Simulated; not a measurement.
# C4H4, a composed functional: a self-consistent calculation at fixed positions

Program: an electronic-structure code (development build), plane waves with its own PAW datasets. The system is an isolated atom, molecule or cluster in a periodic box.

## Input

Lengths are in Å, energies in eV and positions fractional. Keys for the starting density, mixing and convergence are left out.

```yaml
crystal:
  lattice:
    - [10.696742, 0.0, 0.0]
    - [0.0, 10.745603, 0.0]
    - [0.0, 0.0, 10.32613]
  atoms:
    - { symbol: C, position: [0.6438431, 0.626117014, 0.464012186], spin: -1.0 }
    - { symbol: C, position: [0.557535306, 0.641059504, 0.55262228], spin: 1.0 }
    - { symbol: C, position: [0.453412536, 0.546334359, 0.568049936] }
    - { symbol: C, position: [0.483257934, 0.425530894, 0.584536801] }
    - { symbol: H, position: [0.643116573, 0.545633908, 0.402562864] }
    - { symbol: H, position: [0.3561569, 0.574945499, 0.564102924] }
    - { symbol: H, position: [0.412721621, 0.358940496, 0.597437136] }
    - { symbol: H, position: [0.576945706, 0.399429452, 0.589588021] }
kpoints:
  mp_grid: { grid: [1, 1, 1], shift: [0, 0, 0] }
magnetization:
  spin_polarized: true
scf:
  occupations: { method: gaussian, width: 0.1717 }
hamiltonian:
  pseudopotentials: { kind: paw }
  xc:
    exchange: hjs_pbesol
    correlation: pbesol
    exx: { coeff: 0.305, omega: 0.282 }
basis:
  ecutwfc: 420
```

## Result

- Free energy: -1050.2370 eV per cell, -131.2796 eV per atom (its zero depends on the PAW datasets)
- Energy extrapolated to zero smearing: -1050.2370 eV per cell
- Valence electrons: 20
- k-points at the start of the run: 1
- Spin: collinear
- Total spin moment of the cell: about 0.0 μB

Electrons near each atom are the smooth valence density's integral over a sphere (radii in Å: C 1.06, H 0.66). The spheres may overlap, only waves up to 11 Å⁻¹ are summed, and the values aren't ionic charges. The spin moments are the program's own, from other spheres that don't overlap.

| Atom | Electrons | Spin moment, μB |
|---|---|---|
| C 1 | 4.23 | -0.15 |
| C 2 | 4.24 | 0.22 |
| C 3 | 4.53 | -0.02 |
| C 4 | 4.64 | 0.03 |
| H 5 | 0.84 | 0.00 |
| H 6 | 0.87 | 0.00 |
| H 7 | 0.92 | 0.00 |
| H 8 | 0.93 | 0.00 |

Long-wave Fourier components of the smooth valence density, as its integral over the cell times exp(-iG·r), in electrons:

| h k l | d, Å | Re | Im |
|---|---|---|---|
| 0 1 0 | 10.746 | -15.3 | 4.56 |
| 1 0 0 | 10.697 | -16.3 | 2.85 |
| 0 0 1 | 10.326 | -17.3 | 4.79 |
| 1 1 0 | 7.581 | 9.60 | -4.55 |
| 1 -1 0 | 7.581 | 15.6 | 1.44 |
| 0 1 1 | 7.446 | 14.0 | -8.22 |
| 0 1 -1 | 7.446 | 12.5 | -0.47 |
| 1 0 1 | 7.429 | 15.6 | -7.35 |
| 1 0 -1 | 7.429 | 12.5 | 2.01 |
| 1 1 1 | 6.111 | -9.94 | 8.48 |
| 1 1 -1 | 6.111 | -6.30 | 0.28 |
| 1 -1 1 | 6.111 | -14.3 | 2.02 |
| 1 -1 -1 | 6.111 | -12.7 | -4.89 |
| 0 2 0 | 5.373 | 5.40 | -5.25 |

This state isn't known to be the ground state.
